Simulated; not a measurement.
# Se4Nb2Na2, r2SCAN with spin-orbit coupling: a self-consistent calculation at fixed positions

Program: an electronic-structure code (development build), plane waves with its own PAW datasets. The cell matches entry 1538426 of the Crystallography Open Database, at 0.998 times its volume per atom.

## Input

Lengths are in Å, energies in eV and positions fractional. Keys for the starting density, mixing and convergence are left out.

```yaml
crystal:
  lattice:
    - [1.736555, 3.007797, 0.0]
    - [-1.736555, 3.007797, 0.0]
    - [0.0, 0.0, 15.353225]
  atoms:
    - { symbol: Se, position: [0.3333, 0.3334, 0.141] }
    - { symbol: Se, position: [0.6666, 0.6667, 0.641] }
    - { symbol: Se, position: [0.3333, 0.3334, 0.359] }
    - { symbol: Se, position: [0.6667, 0.6667, 0.859] }
    - { symbol: Nb, position: [0.0, 0.0, 0.25], spin: 1, spin_axis: [0.0, 0.0, 1.0] }
    - { symbol: Nb, position: [0.0, 0.0, 0.75], spin: 1, spin_axis: [0.0, 0.0, 1.0] }
    - { symbol: Na, position: [0.0, 0.0, 0.0] }
    - { symbol: Na, position: [0.0, 0.0, 0.5] }
kpoints:
  mp_grid: { grid: [6, 6, 2], shift: [0.0, 0.0, 0.5] }
magnetization:
  noncollinear: true
  spin_orbit: true
scf:
  occupations: { method: fermi_dirac }
hamiltonian:
  pseudopotentials: { kind: paw_fr }
  xc: r2scan
basis:
  ecutwfc: 500
```

## Result

- Free energy: -34002.3988 eV per cell, -4250.2999 eV per atom (its zero depends on the PAW datasets)
- Energy extrapolated to zero smearing: -34002.3959 eV per cell
- Valence electrons: 108
- k-points at the start of the run: 42
- Spin: spinor wavefunctions, with every site's spin moment under 0.01 μB

Electrons near each atom are the smooth valence density's integral over a sphere (radii in Å: Se 1.40, Nb 1.40, Na 1.40). The spheres may overlap, only waves up to 11 Å⁻¹ are summed, and the values aren't ionic charges.

| Atom | Electrons |
|---|---|
| Se 1 | 15.28 |
| Se 2 | 15.28 |
| Se 3 | 15.28 |
| Se 4 | 15.28 |
| Nb 5 | 11.38 |
| Nb 6 | 11.38 |
| Na 7 | 8.26 |
| Na 8 | 8.26 |

Long-wave Fourier components of the smooth valence density, as the integral over the cell of the density times exp(-iG·r), in electrons:

| h k l | d, Å | Re | Im |
|---|---|---|---|
| 0 0 2 | 7.677 | -18.4 | 0.00 |
| 0 0 4 | 3.838 | -14.8 | 0.00 |
| 0 1 0 | 3.008 | 4.98 | 0.01 |
| 1 0 0 | 3.008 | 4.98 | 0.00 |
| 1 1 0 | 3.008 | 4.98 | 0.00 |
| 0 1 1 | 2.952 | -28.9 | 0.01 |
| 0 1 -1 | 2.952 | 28.9 | -0.01 |
| 1 0 1 | 2.952 | -28.9 | 0.00 |
| 1 0 -1 | 2.952 | 28.9 | 0.01 |
| 1 1 1 | 2.952 | 28.9 | 0.00 |
| 1 1 -1 | 2.952 | -28.9 | 0.01 |
| 0 1 2 | 2.800 | 4.67 | 0.00 |
| 0 1 -2 | 2.800 | 4.67 | 0.00 |
| 1 0 2 | 2.800 | 4.66 | 0.01 |

This state isn't known to be the ground state.
